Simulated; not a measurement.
# Ni2Te2, PBE +U: a self-consistent calculation at fixed positions

Program: an electronic-structure code (development build), plane waves with its own PAW datasets. The cell is a known structure type with other elements put in, at an estimated volume. It was generated, and needn't be a real material.

## Input

Lengths are in Å, energies in eV and positions fractional. Keys for the starting density, mixing and convergence are left out.

```yaml
crystal:
  lattice:
    - [5.60491939, 2.8024597, 2.8024597]
    - [2.8024597, 5.60491939, 2.8024597]
    - [2.8024597, 2.8024597, 5.60491939]
  atoms:
    - { symbol: Ni, position: [0.0, 0.0, 0.0], spin: 2.0 }
    - { symbol: Ni, position: [0.5, 0.5, 0.5], spin: -2.0 }
    - { symbol: Te, position: [0.25, 0.25, 0.25] }
    - { symbol: Te, position: [0.75, 0.75, 0.75] }
kpoints:
  mp_grid: { grid: [5, 5, 5], shift: [0.5, 0.5, 0.5] }
magnetization:
  spin_polarized: true
scf:
  occupations: { method: fermi_dirac, width: 0.0602 }
hamiltonian:
  pseudopotentials: { kind: paw }
  xc: pbe
  hubbard:
    sites: [{ species: Ni, l: d, u_eff: 1.73 }]
    projectors: all-electron-ortho-atomic
basis:
  ecutwfc: 420
```

## Result

- Free energy: -25637.7164 eV per cell, -6409.4291 eV per atom (its zero depends on the PAW datasets)
- Energy extrapolated to zero smearing: -25637.7042 eV per cell
- Valence electrons: 68
- k-points at the start of the run: 19
- Spin: collinear
- Total spin moment of the cell: about 0.0 μB

Electrons near each atom are the smooth valence density's integral over a sphere (radii in Å: Ni 1.38, Te 1.40). The spheres may overlap, only waves up to 11 Å⁻¹ are summed, and the values aren't ionic charges. The spin moments are the program's own, from other spheres that don't overlap.

| Atom | Electrons | Spin moment, μB |
|---|---|---|
| Ni 1 | 17.25 | 0.81 |
| Ni 2 | 17.25 | -0.81 |
| Te 3 | 14.06 | 0.00 |
| Te 4 | 14.06 | 0.00 |

Long-wave Fourier components of the smooth valence density, as the integral over the cell of the density times exp(-iG·r), in electrons:

| h k l | d, Å | Re | Im |
|---|---|---|---|
| 2 2 2 | 3.236 | 8.22 | 0.00 |
| 1 1 0 | 3.236 | 8.20 | 0.00 |
| 0 1 1 | 3.236 | 8.20 | 0.00 |
| 1 0 1 | 3.236 | 8.20 | 0.00 |
| 1 2 1 | 2.803 | 43.8 | 0.00 |
| 1 1 2 | 2.803 | 43.8 | 0.00 |
| 2 1 1 | 2.803 | 43.8 | 0.00 |
| 3 3 2 | 1.982 | 32.7 | 0.00 |
| 2 3 3 | 1.982 | 32.7 | 0.00 |
| 3 2 3 | 1.982 | 32.7 | 0.00 |
| 1 0 -1 | 1.982 | 32.7 | 0.00 |
| 0 1 -1 | 1.982 | 32.7 | 0.00 |
| 1 -1 0 | 1.982 | 32.7 | 0.00 |
| 4 3 3 | 1.690 | 8.66 | 0.00 |

This state isn't known to be the ground state.
